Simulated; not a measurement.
# Ge2Y2Au2, r2SCANh: a self-consistent calculation at fixed positions

Program: an electronic-structure code (development build), plane waves with its own PAW datasets. The cell is a known structure type with other elements put in, then strained and with its atoms displaced. It was generated, and needn't be a real material.

## Input

Lengths are in Å, energies in eV and positions fractional. Keys for the starting density, mixing and convergence are left out.

```yaml
crystal:
  lattice:
    - [2.229017, 3.829599, -0.014267]
    - [-2.235021, 3.833065, -0.020276]
    - [0.009557, -0.031719, 7.145132]
  atoms:
    - { symbol: Ge, position: [0.712263, 0.627389, 0.482] }
    - { symbol: Ge, position: [0.285526, 0.319623, 0.920161] }
    - { symbol: "Y", position: [0.026308, 0.979967, 0.292124] }
    - { symbol: "Y", position: [0.035015, 0.976229, 0.759423] }
    - { symbol: Au, position: [0.635707, 0.68097, 0.032912] }
    - { symbol: Au, position: [0.344611, 0.317733, 0.565307] }
kpoints:
  mp_grid: { grid: [3, 3, 2], shift: [0, 0, 0] }
magnetization:
  spin_polarized: false
scf:
  occupations: { method: fermi_dirac, width: 0.0257 }
hamiltonian:
  pseudopotentials: { kind: paw }
  xc: r2scanh
basis:
  ecutwfc: 500
```

## Result

The hybrid ran on the mesh above. Its free energy and density were then corrected to a 5×5×3 mesh, by adding the change that an r2SCAN run showed between the two meshes.

- Free energy: -42653.0439 eV per cell, -7108.8406 eV per atom (its zero depends on the PAW datasets)
- Valence electrons: 88
- k-points at the start of the run: 10
- Spin: not polarised

Electrons near each atom are the smooth valence density's integral over a sphere (radii in Å: Ge 1.40, Y 1.40, Au 1.40). The spheres may overlap, only waves up to 11 Å⁻¹ are summed, and the values aren't ionic charges.

| Atom | Electrons |
|---|---|
| Ge 1 | 13.19 |
| Ge 2 | 13.27 |
| Y 3 | 8.78 |
| Y 4 | 9.07 |
| Au 5 | 17.97 |
| Au 6 | 18.20 |

Long-wave Fourier components of the smooth valence density, as the integral over the cell of the density times exp(-iG·r), in electrons:

| h k l | d, Å | Re | Im |
|---|---|---|---|
| 0 0 1 | 7.145 | -2.26 | 8.45 |
| 0 1 0 | 3.860 | -10.8 | -0.24 |
| 1 0 0 | 3.855 | -9.08 | -3.67 |
| 1 1 0 | 3.831 | -14.3 | -4.21 |
| 0 0 2 | 3.572 | 25.9 | 0.14 |
| 0 1 -1 | 3.406 | -10.7 | 8.64 |
| 1 0 -1 | 3.396 | -15.2 | 2.37 |
| 1 0 1 | 3.389 | 10.3 | -1.10 |
| 1 1 -1 | 3.389 | 8.90 | -2.70 |
| 0 1 1 | 3.386 | 14.1 | 4.51 |
| 1 1 1 | 3.364 | -12.4 | -12.0 |
| 0 1 -2 | 2.631 | -25.0 | 0.02 |
| 1 1 -2 | 2.624 | -23.9 | -7.85 |
| 1 0 -2 | 2.623 | -23.9 | -0.83 |

This state isn't known to be the ground state.
